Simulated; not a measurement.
# Y2CaWO6, r2SCAN0: a self-consistent calculation at fixed positions

Program: an electronic-structure code (development build), plane waves with its own PAW datasets. The cell is a known structure type with other elements put in, at an estimated volume. It was generated, and needn't be a real material.

## Input

Lengths are in Å, energies in eV and positions fractional. Keys for the starting density, mixing and convergence are left out.

```yaml
crystal:
  lattice:
    - [0.0, 4.041189, 4.041189]
    - [4.041189, 0.0, 4.041189]
    - [4.041189, 4.041189, 0.0]
  atoms:
    - { symbol: "Y", position: [0.25, 0.25, 0.25] }
    - { symbol: "Y", position: [0.75, 0.75, 0.75] }
    - { symbol: Ca, position: [0.0, 0.0, 0.0] }
    - { symbol: W, position: [0.5, 0.5, 0.5] }
    - { symbol: O, position: [0.72814, 0.27186, 0.27186] }
    - { symbol: O, position: [0.27186, 0.72814, 0.27186] }
    - { symbol: O, position: [0.27186, 0.72814, 0.72814] }
    - { symbol: O, position: [0.72814, 0.27186, 0.72814] }
    - { symbol: O, position: [0.27186, 0.27186, 0.72814] }
    - { symbol: O, position: [0.72814, 0.72814, 0.27186] }
kpoints:
  mp_grid: { grid: [2, 2, 2], shift: [0, 0, 0] }
magnetization:
  spin_polarized: false
scf:
  occupations: { method: fermi_dirac }
hamiltonian:
  pseudopotentials: { kind: paw }
  xc: r2scan0
basis:
  ecutwfc: 500
```

## Result

The hybrid ran on the mesh above. Its free energy and density were then corrected to a 4×4×4 mesh, by adding the change that an r2SCAN run showed between the two meshes.

- Free energy: -23350.9261 eV per cell, -2335.0926 eV per atom (its zero depends on the PAW datasets)
- Valence electrons: 82
- k-points at the start of the run: 3
- Spin: not polarised

Electrons near each atom are the smooth valence density's integral over a sphere (radii in Å: Y 1.40, Ca 1.40, W 1.40, O 0.95). The spheres may overlap, only waves up to 11 Å⁻¹ are summed, and the values aren't ionic charges.

| Atom | Electrons |
|---|---|
| Y 1 | 8.55 |
| Y 2 | 8.55 |
| Ca 3 | 9.05 |
| W 4 | 14.57 |
| O 5 | 5.85 |
| O 6 | 5.85 |
| O 7 | 5.85 |
| O 8 | 5.85 |
| O 9 | 5.85 |
| O 10 | 5.85 |

Long-wave Fourier components of the smooth valence density, as its integral over the cell times exp(-iG·r), in electrons:

| h k l | d, Å | Re | Im |
|---|---|---|---|
| 0 0 1 | 4.666 | -7.05 | 0.00 |
| 0 1 0 | 4.666 | -7.05 | 0.00 |
| 1 0 0 | 4.666 | -7.05 | 0.00 |
| 1 1 1 | 4.666 | -7.05 | 0.00 |
| 0 1 1 | 4.041 | 13.7 | 0.00 |
| 1 0 1 | 4.041 | 13.7 | 0.00 |
| 1 1 0 | 4.041 | 13.7 | 0.00 |
| 0 1 -1 | 2.858 | 13.8 | 0.00 |
| 1 0 -1 | 2.858 | 13.8 | 0.00 |
| 1 1 2 | 2.858 | 13.8 | 0.00 |
| 1 2 1 | 2.858 | 13.8 | 0.00 |
| 1 -1 0 | 2.858 | 13.8 | 0.00 |
| 2 1 1 | 2.858 | 13.8 | 0.00 |
| 0 1 2 | 2.437 | 0.13 | 0.00 |

This state isn't known to be the ground state.
